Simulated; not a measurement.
# BiZr, LDA with spin-orbit coupling: a self-consistent calculation at fixed positions

Program: an electronic-structure code (development build), plane waves with its own PAW datasets. The cell is a known structure type with other elements put in, at an estimated volume. It was generated, and needn't be a real material.

## Input

Lengths are in Å, energies in eV and positions fractional. Keys for the starting density, mixing and convergence are left out.

```yaml
crystal:
  lattice:
    - [0.0, 3.17937, 3.17937]
    - [3.17937, 0.0, 3.17937]
    - [3.17937, 3.17937, 0.0]
  atoms:
    - { symbol: Bi, position: [0.0, 0.0, 0.0] }
    - { symbol: Zr, position: [0.25, 0.25, 0.25] }
kpoints:
  mp_grid: { grid: [5, 5, 5], shift: [0.0, 0.0, 0.0] }
magnetization:
  noncollinear: true
  spin_orbit: true
scf:
  occupations: { method: fermi_dirac, width: 0.0394 }
hamiltonian:
  pseudopotentials: { kind: paw_fr }
  xc: lda
basis:
  ecutwfc: 420
```

## Result

- Free energy: -16203.0009 eV per cell, -8101.5004 eV per atom (its zero depends on the PAW datasets)
- Energy extrapolated to zero smearing: -16202.9941 eV per cell
- Valence electrons: 27
- k-points at the start of the run: 10
- Spin: spinor wavefunctions, with every site's spin moment under 0.01 μB

Electrons near each atom are the smooth valence density's integral over a sphere (radii in Å: Bi 1.40, Zr 1.40). The spheres may overlap, only waves up to 11 Å⁻¹ are summed, and the values aren't ionic charges.

| Atom | Electrons |
|---|---|
| Bi 1 | 13.30 |
| Zr 2 | 10.08 |

Long-wave Fourier components of the smooth valence density, as its integral over the cell times exp(-iG·r), in electrons:

| h k l | d, Å | Re | Im |
|---|---|---|---|
| 0 0 1 | 3.671 | 9.61 | -7.17 |
| 0 1 0 | 3.671 | 9.61 | -7.17 |
| 1 0 0 | 3.671 | 9.61 | -7.17 |
| 1 1 1 | 3.671 | 9.61 | 7.17 |
| 0 1 1 | 3.179 | 2.20 | 0.00 |
| 1 0 1 | 3.179 | 2.20 | 0.00 |
| 1 1 0 | 3.179 | 2.20 | 0.00 |
| 0 1 -1 | 2.248 | 9.33 | 0.00 |
| 1 0 -1 | 2.248 | 9.33 | 0.00 |
| 1 1 2 | 2.248 | 9.33 | 0.00 |
| 1 2 1 | 2.248 | 9.33 | 0.00 |
| 1 -1 0 | 2.248 | 9.33 | 0.00 |
| 2 1 1 | 2.248 | 9.33 | 0.00 |
| 0 1 2 | 1.917 | 3.89 | 2.90 |

This state isn't known to be the ground state.
